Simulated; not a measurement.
# Ge2Au2Pr, PBE: a self-consistent calculation at fixed positions

Program: an electronic-structure code (development build), plane waves with its own PAW datasets. The cell is a known structure type with other elements put in, then strained and with its atoms displaced. It was generated, and needn't be a real material.

## Input

Lengths are in Å, energies in eV and positions fractional. Keys for the starting density, mixing and convergence are left out.

```yaml
crystal:
  lattice:
    - [-0.034617, 4.263363, -0.04619]
    - [4.466118, -0.034617, 0.035225]
    - [2.17383, 2.169343, -5.335542]
  atoms:
    - { symbol: Ge, position: [0.383172, 0.398076, 0.24382] }
    - { symbol: Ge, position: [0.613267, 0.606022, 0.733192] }
    - { symbol: Au, position: [0.322699, 0.743234, 0.515394] }
    - { symbol: Au, position: [0.776022, 0.287394, 0.504377] }
    - { symbol: Pr, position: [0.992388, 0.008359, 0.02053] }
kpoints:
  mp_grid: { grid: [5, 4, 4], shift: [0.5, 0.0, 0.5] }
magnetization:
  spin_polarized: false
scf:
  occupations: { method: fermi_dirac }
  lower_state_search: "off"
hamiltonian:
  pseudopotentials: { kind: paw }
  xc: pbe
basis:
  ecutwfc: 420
```

## Result

- Free energy: -41823.1742 eV per cell, -8364.6348 eV per atom (its zero depends on the PAW datasets)
- Energy extrapolated to zero smearing: -41822.9214 eV per cell
- Valence electrons: 79
- k-points at the start of the run: 40
- Spin: not polarised

Electrons near each atom are the smooth valence density's integral over a sphere (radii in Å: Ge 1.40, Au 1.40, Pr 1.40). The spheres may overlap, only waves up to 11 Å⁻¹ are summed, and the values aren't ionic charges.

| Atom | Electrons |
|---|---|
| Ge 1 | 13.11 |
| Ge 2 | 13.78 |
| Au 3 | 18.26 |
| Au 4 | 18.12 |
| Pr 5 | 10.36 |

Long-wave Fourier components of the smooth valence density, as its integral over the cell times exp(-iG·r), in electrons:

| h k l | d, Å | Re | Im |
|---|---|---|---|
| 0 0 1 | 5.329 | -23.4 | 0.70 |
| 0 1 0 | 4.141 | -13.9 | 0.18 |
| 0 1 1 | 4.096 | -2.26 | -2.68 |
| 1 0 1 | 3.986 | -1.58 | -3.67 |
| 1 0 0 | 3.929 | -12.9 | 1.48 |
| 1 -1 0 | 3.107 | 2.81 | 6.02 |
| 1 1 1 | 3.059 | 3.37 | 11.4 |
| 0 1 -1 | 2.801 | 20.5 | -0.74 |
| 0 1 2 | 2.759 | 18.4 | 0.82 |
| 1 0 2 | 2.757 | 14.9 | 3.18 |
| 1 -1 1 | 2.715 | 24.8 | -5.63 |
| 1 0 -1 | 2.701 | 19.3 | -0.52 |
| 0 0 2 | 2.664 | 7.22 | -6.42 |
| 1 1 2 | 2.658 | 17.7 | -12.4 |

This state isn't known to be the ground state.
